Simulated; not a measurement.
# Zn2Th4, a composed functional: a self-consistent calculation at fixed positions

Program: an electronic-structure code (development build), plane waves with its own PAW datasets. The cell is a known structure type with other elements put in, at an estimated volume, with no exact symmetry. It was generated, and needn't be a real material.

## Input

Lengths are in Å, energies in eV and positions fractional. Keys for the starting density, mixing and convergence are left out.

```yaml
crystal:
  lattice:
    - [0.01492817, 0.02772433, 5.68859867]
    - [3.69951818, -3.75897999, 2.83568913]
    - [3.77243409, 3.84682307, -2.81560018]
  atoms:
    - { symbol: Zn, position: [0.259047, 0.993563, 0.994581] }
    - { symbol: Zn, position: [0.760749, 0.957233, 0.001328] }
    - { symbol: Th, position: [0.629785, 0.541105, 0.837949] }
    - { symbol: Th, position: [0.155042, 0.219312, 0.471987] }
    - { symbol: Th, position: [0.387686, 0.486997, 0.229608] }
    - { symbol: Th, position: [0.817912, 0.834133, 0.492113] }
kpoints:
  mp_grid: { grid: [4, 4, 4], shift: [0.0, 0.5, 0.0] }
magnetization:
  spin_polarized: false
scf:
  occupations: { method: fermi_dirac, width: 0.0142 }
  lower_state_search: "off"
hamiltonian:
  pseudopotentials: { kind: paw }
  xc: { exchange: { b88: 0.56, rpbe: 0.44 }, correlation: pbe }
basis:
  ecutwfc: 420
```

## Result

- Free energy: -59733.4747 eV per cell, -9955.5791 eV per atom (its zero depends on the PAW datasets)
- Energy extrapolated to zero smearing: -59733.4719 eV per cell
- Valence electrons: 72
- k-points at the start of the run: 32
- Spin: not polarised

Electrons near each atom are the smooth valence density's integral over a sphere (radii in Å: Zn 1.40, Th 1.40). The spheres may overlap, only waves up to 11 Å⁻¹ are summed, and the values aren't ionic charges.

| Atom | Electrons |
|---|---|
| Zn 1 | 11.41 |
| Zn 2 | 11.42 |
| Th 3 | 8.63 |
| Th 4 | 8.62 |
| Th 5 | 8.64 |
| Th 6 | 8.64 |

Long-wave Fourier components of the smooth valence density, as the integral over the cell of the density times exp(-iG·r), in electrons:

| h k l | d, Å | Re | Im |
|---|---|---|---|
| 0 0 1 | 5.402 | 10.2 | -2.76 |
| 0 1 0 | 5.278 | 10.4 | 3.73 |
| 1 0 0 | 4.582 | -3.29 | 1.17 |
| 1 1 -1 | 4.540 | -0.88 | -2.70 |
| 1 1 0 | 4.537 | -2.93 | -0.67 |
| 1 0 -1 | 4.514 | -0.75 | 1.10 |
| 0 1 -1 | 3.816 | 13.6 | 3.35 |
| 0 1 1 | 3.735 | 8.79 | 5.07 |
| 1 0 1 | 2.952 | -9.62 | 0.92 |
| 1 1 -2 | 2.924 | -14.1 | -0.45 |
| 1 1 1 | 2.921 | 9.13 | -2.38 |
| 1 -1 0 | 2.905 | 14.4 | 1.50 |
| 1 0 -2 | 2.898 | 8.40 | 2.19 |
| 1 2 -1 | 2.889 | 6.77 | -3.27 |

This state isn't known to be the ground state.
